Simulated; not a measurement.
# Ba2CuBrO2, a composed functional: a self-consistent calculation at fixed positions

Program: an electronic-structure code (development build), plane waves with its own PAW datasets. The cell is strained, with displaced atoms. It was generated, and needn't be a real material.

## Input

Lengths are in Å, energies in eV and positions fractional. Keys for the starting density, mixing and convergence are left out.

```yaml
crystal:
  lattice:
    - [4.195016, 0.055096, -0.005846]
    - [-2.049794, 3.678882, 0.012038]
    - [-2.094993, 1.232037, 9.77073]
  atoms:
    - { symbol: Ba, position: [0.750745, 0.257159, 0.246447], spin: 0.0 }
    - { symbol: Ba, position: [0.254986, 0.765745, 0.757234], spin: 0.0 }
    - { symbol: Cu, position: [0.50311, 0.49572, 0.501907], spin: 1.0 }
    - { symbol: Br, position: [0.999557, 0.001962, 0.997407], spin: 0.0 }
    - { symbol: O, position: [0.424682, 0.550073, 0.311566], spin: 0.0 }
    - { symbol: O, position: [0.560248, 0.446885, 0.679934], spin: 0.0 }
kpoints:
  mp_grid: { grid: [3, 3, 1], shift: [0, 0, 0] }
magnetization:
  spin_polarized: true
scf:
  occupations: { method: fermi_dirac }
hamiltonian:
  pseudopotentials: { kind: paw }
  xc: { preset: r2scan0, exx: 0.095 }
basis:
  ecutwfc: 500
```

## Result

The hybrid ran on the mesh above. Its free energy and density were then corrected to a 5×5×2 mesh, by adding the change that an r2SCAN run showed between the two meshes.

- Free energy: -22497.2623 eV per cell, -3749.5437 eV per atom (its zero depends on the PAW datasets)
- Valence electrons: 58
- k-points at the start of the run: 5
- Spin: collinear, with every site's spin moment under 0.01 μB

Electrons near each atom are the smooth valence density's integral over a sphere (radii in Å: Ba 1.40, Cu 1.40, Br 1.40, O 0.95). The spheres may overlap, only waves up to 11 Å⁻¹ are summed, and the values aren't ionic charges.

| Atom | Electrons |
|---|---|
| Ba 1 | 7.40 |
| Ba 2 | 7.39 |
| Cu 3 | 19.26 |
| Br 4 | 6.16 |
| O 5 | 5.70 |
| O 6 | 5.74 |

Long-wave Fourier components of the smooth valence density, as its integral over the cell times exp(-iG·r), in electrons:

| h k l | d, Å | Re | Im |
|---|---|---|---|
| 0 0 1 | 9.765 | -16.1 | 0.17 |
| 0 0 2 | 4.882 | 1.86 | -0.35 |
| 0 1 0 | 3.674 | -21.3 | -0.59 |
| 1 0 0 | 3.662 | -21.3 | -0.12 |
| 0 1 1 | 3.596 | 17.2 | 1.26 |
| 1 -1 -1 | 3.585 | -21.6 | 0.40 |
| 1 0 -1 | 3.579 | 17.9 | 0.03 |
| 1 -1 0 | 3.501 | 17.7 | -0.85 |
| 0 1 -1 | 3.300 | 27.5 | -0.01 |
| 1 0 1 | 3.296 | 26.5 | -0.65 |
| 0 0 3 | 3.255 | -3.42 | 1.50 |
| 1 -1 -2 | 3.244 | 26.3 | 0.19 |
| 0 1 2 | 3.139 | -8.52 | 0.34 |
| 1 0 -2 | 3.123 | -9.10 | -0.18 |

This state isn't known to be the ground state.
